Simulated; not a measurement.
# RbO3Cl, PBE: a self-consistent calculation at fixed positions

Program: an electronic-structure code (development build), plane waves with its own PAW datasets. The cell is strained, with displaced atoms. It was generated, and needn't be a real material.

## Input

Lengths are in Å, energies in eV and positions fractional. Keys for the starting density, mixing and convergence are left out.

```yaml
crystal:
  lattice:
    - [3.011006, 1.636147, 2.64665]
    - [-3.01644, 1.707275, 2.60681]
    - [0.058882, -3.464539, 2.704913]
  atoms:
    - { symbol: Rb, position: [0.014097, 0.010442, 0.997516] }
    - { symbol: O, position: [0.514662, 0.140817, 0.543551] }
    - { symbol: O, position: [0.513841, 0.525775, 0.133499] }
    - { symbol: O, position: [0.143783, 0.537857, 0.529084] }
    - { symbol: Cl, position: [0.458689, 0.45815, 0.455973] }
kpoints:
  mp_grid: { grid: [4, 4, 4], shift: [0.0, 0.5, 0.5] }
magnetization:
  spin_polarized: false
scf:
  occupations: { method: fermi_dirac }
  lower_state_search: "off"
hamiltonian:
  pseudopotentials: { kind: paw }
  xc: pbe
basis:
  ecutwfc: 420
```

## Result

- Free energy: -6044.4876 eV per cell, -1208.8975 eV per atom (its zero depends on the PAW datasets)
- Energy extrapolated to zero smearing: -6044.4876 eV per cell
- Valence electrons: 34
- k-points at the start of the run: 32
- Spin: not polarised

Electrons near each atom are the smooth valence density's integral over a sphere (radii in Å: Rb 1.40, O 0.95, Cl 1.28). The spheres may overlap, only waves up to 11 Å⁻¹ are summed, and the values aren't ionic charges.

| Atom | Electrons |
|---|---|
| Rb 1 | 7.46 |
| O 2 | 6.00 |
| O 3 | 6.00 |
| O 4 | 6.05 |
| Cl 5 | 10.03 |

Long-wave Fourier components of the smooth valence density, as the integral over the cell of the density times exp(-iG·r), in electrons:

| h k l | d, Å | Re | Im |
|---|---|---|---|
| 0 0 1 | 4.374 | -5.27 | -2.64 |
| 0 1 0 | 4.330 | -5.56 | -3.48 |
| 1 0 0 | 4.311 | -5.79 | -4.80 |
| 1 0 1 | 3.212 | 6.92 | 7.45 |
| 0 1 1 | 3.153 | 7.27 | 7.55 |
| 1 1 0 | 3.099 | 7.17 | 7.59 |
| 1 -1 0 | 3.013 | 5.16 | -0.21 |
| 0 1 -1 | 3.006 | 4.63 | -0.89 |
| 1 0 -1 | 2.946 | 4.93 | 0.19 |
| 1 1 1 | 2.652 | 5.76 | -13.5 |
| 1 -1 1 | 2.513 | 9.68 | -4.30 |
| 1 -1 -1 | 2.450 | 8.38 | 5.03 |
| 1 1 -1 | 2.421 | 8.93 | -4.35 |
| 0 0 2 | 2.187 | 9.63 | -5.54 |

This state isn't known to be the ground state.
